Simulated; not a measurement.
# Fe2Ni4O8, PBE +U: a self-consistent calculation at fixed positions

Program: an electronic-structure code (development build), plane waves with its own PAW datasets. The cell is a known structure type with other elements put in, at an estimated volume. It was generated, and needn't be a real material.

## Input

Lengths are in Å, energies in eV and positions fractional. Keys for the starting density, mixing and convergence are left out.

```yaml
crystal:
  lattice:
    - [0.0, 3.89447505, 3.89447505]
    - [3.89447505, 0.0, 3.89447505]
    - [3.89447505, 3.89447505, 0.0]
  atoms:
    - { symbol: Fe, position: [0.125, 0.125, 0.125] }
    - { symbol: Fe, position: [0.875, 0.875, 0.875] }
    - { symbol: Ni, position: [0.5, 0.5, 0.5] }
    - { symbol: Ni, position: [0.0, 0.5, 0.5] }
    - { symbol: Ni, position: [0.5, 0.5, 0.0] }
    - { symbol: Ni, position: [0.5, 0.0, 0.5] }
    - { symbol: O, position: [0.2633, 0.2633, 0.2633] }
    - { symbol: O, position: [0.2899, 0.7367, 0.7367] }
    - { symbol: O, position: [0.2633, 0.2633, 0.7101] }
    - { symbol: O, position: [0.7367, 0.2899, 0.7367] }
    - { symbol: O, position: [0.7101, 0.2633, 0.2633] }
    - { symbol: O, position: [0.7367, 0.7367, 0.7367] }
    - { symbol: O, position: [0.2633, 0.7101, 0.2633] }
    - { symbol: O, position: [0.7367, 0.7367, 0.2899] }
kpoints:
  mp_grid: { grid: [4, 4, 4], shift: [0.0, 0.0, 0.0] }
magnetization:
  spin_polarized: true
scf:
  occupations: { method: fermi_dirac, width: 0.0122 }
hamiltonian:
  pseudopotentials: { kind: paw }
  xc: pbe
  hubbard:
    projectors: all-electron-ortho-atomic
    sites:
      - { species: Fe, l: d, u_eff: 1.7 }
      - { species: Ni, l: d, u_eff: 4.48 }
basis:
  ecutwfc: 420
```

## Result

- Free energy: -36841.1971 eV per cell, -2631.5141 eV per atom (its zero depends on the PAW datasets)
- Energy extrapolated to zero smearing: -36841.1964 eV per cell
- Valence electrons: 152
- k-points at the start of the run: 8
- Spin: collinear
- Total spin moment of the cell: about 4.0 μB

Electrons near each atom are the smooth valence density's integral over a sphere (radii in Å: Fe 1.40, Ni 1.38, O 0.95). The spheres may overlap, only waves up to 11 Å⁻¹ are summed, and the values aren't ionic charges. The spin moments are the program's own, from other spheres that don't overlap.

| Atom | Electrons | Spin moment, μB |
|---|---|---|
| Fe 1 | 16.45 | 3.35 |
| Fe 2 | 16.45 | 3.35 |
| Ni 3 | 19.56 | -1.11 |
| Ni 4 | 19.56 | -1.11 |
| Ni 5 | 19.56 | -1.11 |
| Ni 6 | 19.56 | -1.11 |
| O 7 | 5.86 | 0.11 |
| O 8 | 5.86 | 0.11 |
| O 9 | 5.86 | 0.11 |
| O 10 | 5.86 | 0.11 |
| O 11 | 5.86 | 0.11 |
| O 12 | 5.86 | 0.11 |
| O 13 | 5.86 | 0.11 |
| O 14 | 5.86 | 0.11 |

Long-wave Fourier components of the smooth valence density, as its integral over the cell times exp(-iG·r), in electrons:

| h k l | d, Å | Re | Im |
|---|---|---|---|
| 0 0 1 | 4.497 | -17.5 | 0.00 |
| 0 1 0 | 4.497 | -17.5 | 0.00 |
| 1 0 0 | 4.497 | -17.5 | 0.00 |
| 1 1 1 | 4.497 | 17.5 | 0.00 |
| 0 1 -1 | 2.754 | 22.3 | 0.00 |
| 1 0 -1 | 2.754 | 22.3 | 0.00 |
| 1 1 2 | 2.754 | -22.3 | 0.00 |
| 1 2 1 | 2.754 | -22.3 | 0.00 |
| 1 -1 0 | 2.754 | 22.3 | 0.00 |
| 2 1 1 | 2.754 | -22.3 | 0.00 |
| 0 1 2 | 2.349 | -36.0 | 0.00 |
| 0 2 1 | 2.349 | -36.0 | 0.00 |
| 1 0 2 | 2.349 | -36.0 | 0.00 |
| 1 2 2 | 2.349 | -36.0 | 0.00 |

This state isn't known to be the ground state.
